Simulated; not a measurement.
# Ca3Li3Ni3, a composed functional: a self-consistent calculation at fixed positions

Program: an electronic-structure code (development build), plane waves with its own PAW datasets. The cell is a known structure type with other elements put in, at an estimated volume. It was generated, and needn't be a real material.

## Input

Lengths are in Å, energies in eV and positions fractional. Keys for the starting density, mixing and convergence are left out.

```yaml
crystal:
  lattice:
    - [2.208528, 3.82528, 0.0]
    - [-2.208528, 3.82528, 0.0]
    - [0.0, 0.0, 9.840552]
  atoms:
    - { symbol: Ca, position: [0.0, 0.0, 0.3342] }
    - { symbol: Ca, position: [0.0, 0.0, 0.6658] }
    - { symbol: Ca, position: [0.0, 0.0, 0.0] }
    - { symbol: Li, position: [0.6667, 0.6666, 0.208] }
    - { symbol: Li, position: [0.6666, 0.6667, 0.792] }
    - { symbol: Li, position: [0.3333, 0.3334, 0.5] }
    - { symbol: Ni, position: [0.3333, 0.3334, 0.1533] }
    - { symbol: Ni, position: [0.3334, 0.3333, 0.8467] }
    - { symbol: Ni, position: [0.6667, 0.6666, 0.5] }
kpoints:
  mp_grid: { grid: [5, 5, 2], shift: [0.0, 0.0, 0.5] }
magnetization:
  spin_polarized: false
scf:
  occupations: { method: gaussian, width: 0.0724 }
  lower_state_search: "off"
hamiltonian:
  pseudopotentials: { kind: paw }
  xc:
    exchange: { pbe: { weight: 1.0, kappa: 0.934, mu: 0.2646 } }
    correlation: lyp
basis:
  ecutwfc: 420
```

## Result

- Free energy: -23689.4945 eV per cell, -2632.1661 eV per atom (its zero depends on the PAW datasets)
- Energy extrapolated to zero smearing: -23689.4847 eV per cell
- Valence electrons: 93
- k-points at the start of the run: 25
- Spin: not polarised

Electrons near each atom are the smooth valence density's integral over a sphere (radii in Å: Ca 1.40, Li 1.40, Ni 1.38). The spheres may overlap, only waves up to 11 Å⁻¹ are summed, and the values aren't ionic charges.

| Atom | Electrons |
|---|---|
| Ca 1 | 8.60 |
| Ca 2 | 8.60 |
| Ca 3 | 8.55 |
| Li 4 | 2.85 |
| Li 5 | 2.85 |
| Li 6 | 2.86 |
| Ni 7 | 17.45 |
| Ni 8 | 17.44 |
| Ni 9 | 17.50 |

Long-wave Fourier components of the smooth valence density, as its integral over the cell times exp(-iG·r), in electrons:

| h k l | d, Å | Re | Im |
|---|---|---|---|
| 0 0 1 | 9.841 | 1.04 | 0.00 |
| 0 0 2 | 4.920 | 3.30 | 0.00 |
| 0 1 0 | 3.825 | -5.77 | -11.3 |
| 1 0 0 | 3.825 | -5.76 | -11.3 |
| 1 1 0 | 3.825 | -5.75 | 11.3 |
| 0 1 1 | 3.565 | -0.59 | -24.6 |
| 0 1 -1 | 3.565 | -0.60 | -24.6 |
| 1 0 1 | 3.565 | -0.61 | -24.6 |
| 1 0 -1 | 3.565 | -0.60 | -24.6 |
| 1 1 1 | 3.565 | -0.60 | 24.6 |
| 1 1 -1 | 3.565 | -0.60 | 24.6 |
| 0 0 3 | 3.280 | -28.4 | 0.00 |
| 0 1 2 | 3.020 | -1.28 | 15.8 |
| 0 1 -2 | 3.020 | -1.29 | 15.8 |

This state isn't known to be the ground state.
